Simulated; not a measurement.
# Sb12Ir4, a composed functional: a self-consistent calculation at fixed positions

Program: an electronic-structure code (development build), plane waves with its own PAW datasets. The cell is disordered. It was generated, and needn't be a real material.

## Input

Lengths are in Å, energies in eV and positions fractional. Keys for the starting density, mixing and convergence are left out.

```yaml
crystal:
  lattice:
    - [6.200157, 1.314233, -0.861952]
    - [-1.179824, 7.096908, -0.026944]
    - [0.003861, 0.210401, 8.703244]
  atoms:
    - { symbol: Sb, position: [0.501543, 0.723762, 0.299686] }
    - { symbol: Sb, position: [0.562579, 0.880555, 0.985137] }
    - { symbol: Sb, position: [0.18235, 0.091689, 0.834754] }
    - { symbol: Sb, position: [0.300814, 0.806779, 0.624156] }
    - { symbol: Sb, position: [0.265691, 0.414664, 0.394704] }
    - { symbol: Sb, position: [0.804804, 0.374704, 0.25683] }
    - { symbol: Sb, position: [0.498061, 0.143763, 0.605618] }
    - { symbol: Sb, position: [0.139731, 0.364578, 0.070287] }
    - { symbol: Sb, position: [0.471765, 0.119449, 0.236582] }
    - { symbol: Sb, position: [0.970052, 0.001246, 0.138806] }
    - { symbol: Sb, position: [0.861296, 0.819161, 0.760183] }
    - { symbol: Sb, position: [0.63001, 0.518145, 0.609269] }
    - { symbol: Ir, position: [0.936408, 0.683009, 0.445296] }
    - { symbol: Ir, position: [0.393129, 0.531364, 0.870844] }
    - { symbol: Ir, position: [0.909807, 0.080456, 0.496832] }
    - { symbol: Ir, position: [0.756826, 0.26372, 0.881899] }
kpoints:
  mp_grid: { grid: [3, 3, 2], shift: [0.0, 0.5, 0.5] }
magnetization:
  spin_polarized: false
scf:
  occupations: { method: fermi_dirac }
  lower_state_search: "off"
hamiltonian:
  pseudopotentials: { kind: paw }
  xc: { exchange: pbe, correlation: pbe }
basis:
  ecutwfc: 420
```

## Result

- Free energy: -125544.2137 eV per cell, -7846.5134 eV per atom (its zero depends on the PAW datasets)
- Energy extrapolated to zero smearing: -125544.0084 eV per cell
- Valence electrons: 248
- k-points at the start of the run: 9
- Spin: not polarised

Electrons near each atom are the smooth valence density's integral over a sphere (radii in Å: Sb 1.40, Ir 1.40). The spheres may overlap, only waves up to 11 Å⁻¹ are summed, and the values aren't ionic charges.

| Atom | Electrons |
|---|---|
| Sb 1 | 13.08 |
| Sb 2 | 13.11 |
| Sb 3 | 13.10 |
| Sb 4 | 13.15 |
| Sb 5 | 13.18 |
| Sb 6 | 13.10 |
| Sb 7 | 13.14 |
| Sb 8 | 13.19 |
| Sb 9 | 13.15 |
| Sb 10 | 13.01 |
| Sb 11 | 13.03 |
| Sb 12 | 13.18 |
| Ir 13 | 15.76 |
| Ir 14 | 15.66 |
| Ir 15 | 15.63 |
| Ir 16 | 15.67 |

Long-wave Fourier components of the smooth valence density, as the integral over the cell of the density times exp(-iG·r), in electrons:

| h k l | d, Å | Re | Im |
|---|---|---|---|
| 0 0 1 | 8.630 | -11.1 | 4.85 |
| 0 1 0 | 7.185 | 8.22 | -10.6 |
| 1 0 0 | 6.335 | -10.4 | 9.16 |
| 0 1 1 | 5.594 | -2.72 | -9.81 |
| 1 0 -1 | 5.458 | -3.54 | 3.48 |
| 0 1 -1 | 5.452 | 19.0 | -25.3 |
| 1 1 0 | 4.867 | 12.2 | -0.92 |
| 1 0 1 | 4.816 | -1.49 | -13.9 |
| 1 -1 0 | 4.644 | 12.4 | 12.5 |
| 1 1 -1 | 4.398 | -3.01 | -33.6 |
| 0 0 2 | 4.315 | -0.41 | 11.7 |
| 1 -1 -1 | 4.296 | -14.7 | 16.5 |
| 1 1 1 | 4.097 | -6.40 | 8.64 |
| 1 -1 1 | 3.910 | 15.1 | 36.1 |

This state isn't known to be the ground state.
